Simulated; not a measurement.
# Co4As4Be4, PBE: a self-consistent calculation at fixed positions

Program: an electronic-structure code (development build), plane waves with its own PAW datasets. The cell is a known structure type with other elements put in, then strained and with its atoms displaced. It was generated, and needn't be a real material.

## Input

Lengths are in Å, energies in eV and positions fractional. Keys for the starting density, mixing and convergence are left out.

```yaml
crystal:
  lattice:
    - [5.079042, -0.000142, -9.5e-05]
    - [-0.000142, 5.074994, 0.000183]
    - [-9.5e-05, 0.000183, 5.056566]
  atoms:
    - { symbol: Co, position: [0.012122, 0.241796, 0.978739] }
    - { symbol: Co, position: [0.003787, 0.741113, 0.484987] }
    - { symbol: Co, position: [0.521813, 0.277554, 0.498822] }
    - { symbol: Co, position: [0.478785, 0.741387, 0.995345] }
    - { symbol: As, position: [0.381354, 0.642819, 0.384034] }
    - { symbol: As, position: [0.634455, 0.371814, 0.879314] }
    - { symbol: As, position: [0.114527, 0.615605, 0.869781] }
    - { symbol: As, position: [0.884774, 0.347741, 0.370663] }
    - { symbol: Be, position: [0.629076, 0.870006, 0.619665] }
    - { symbol: Be, position: [0.393312, 0.157484, 0.120011] }
    - { symbol: Be, position: [0.886902, 0.866, 0.137485] }
    - { symbol: Be, position: [0.103308, 0.124997, 0.6066] }
kpoints:
  mp_grid: { grid: [4, 4, 4], shift: [0.0, 0.0, 0.0] }
magnetization:
  spin_polarized: false
scf:
  occupations: { method: cold, width: 0.0754 }
  lower_state_search: "off"
hamiltonian:
  pseudopotentials: { kind: paw }
  xc: pbe
basis:
  ecutwfc: 420
```

## Result

- Free energy: -40287.3642 eV per cell, -3357.2803 eV per atom (its zero depends on the PAW datasets)
- Energy extrapolated to zero smearing: -40287.3643 eV per cell
- Valence electrons: 136
- k-points at the start of the run: 36
- Spin: not polarised

Electrons near each atom are the smooth valence density's integral over a sphere (radii in Å: Co 1.39, As 1.40, Be 1.31). The spheres may overlap, only waves up to 11 Å⁻¹ are summed, and the values aren't ionic charges.

| Atom | Electrons |
|---|---|
| Co 1 | 18.02 |
| Co 2 | 18.02 |
| Co 3 | 18.16 |
| Co 4 | 17.89 |
| As 5 | 15.23 |
| As 6 | 15.19 |
| As 7 | 15.19 |
| As 8 | 15.22 |
| Be 9 | 2.33 |
| Be 10 | 2.42 |
| Be 11 | 2.41 |
| Be 12 | 2.59 |

Long-wave Fourier components of the smooth valence density, as its integral over the cell times exp(-iG·r), in electrons:

| h k l | d, Å | Re | Im |
|---|---|---|---|
| 1 0 0 | 5.079 | 1.67 | -0.34 |
| 0 1 0 | 5.075 | -33.8 | -1.10 |
| 0 0 1 | 5.057 | -0.59 | 1.04 |
| 1 -1 0 | 3.590 | -21.8 | 2.41 |
| 1 1 0 | 3.590 | 26.5 | -2.31 |
| 1 0 -1 | 3.583 | 0.31 | -3.56 |
| 1 0 1 | 3.583 | 0.50 | -2.26 |
| 0 1 1 | 3.582 | 3.07 | -3.05 |
| 0 1 -1 | 3.582 | -0.71 | 0.77 |
| 1 -1 -1 | 2.927 | -10.0 | 32.8 |
| 1 1 1 | 2.927 | -14.0 | -35.2 |
| 1 -1 1 | 2.927 | 11.8 | 32.6 |
| 1 1 -1 | 2.927 | 7.64 | -32.5 |
| 2 0 0 | 2.539 | 47.4 | -2.41 |

This state isn't known to be the ground state.
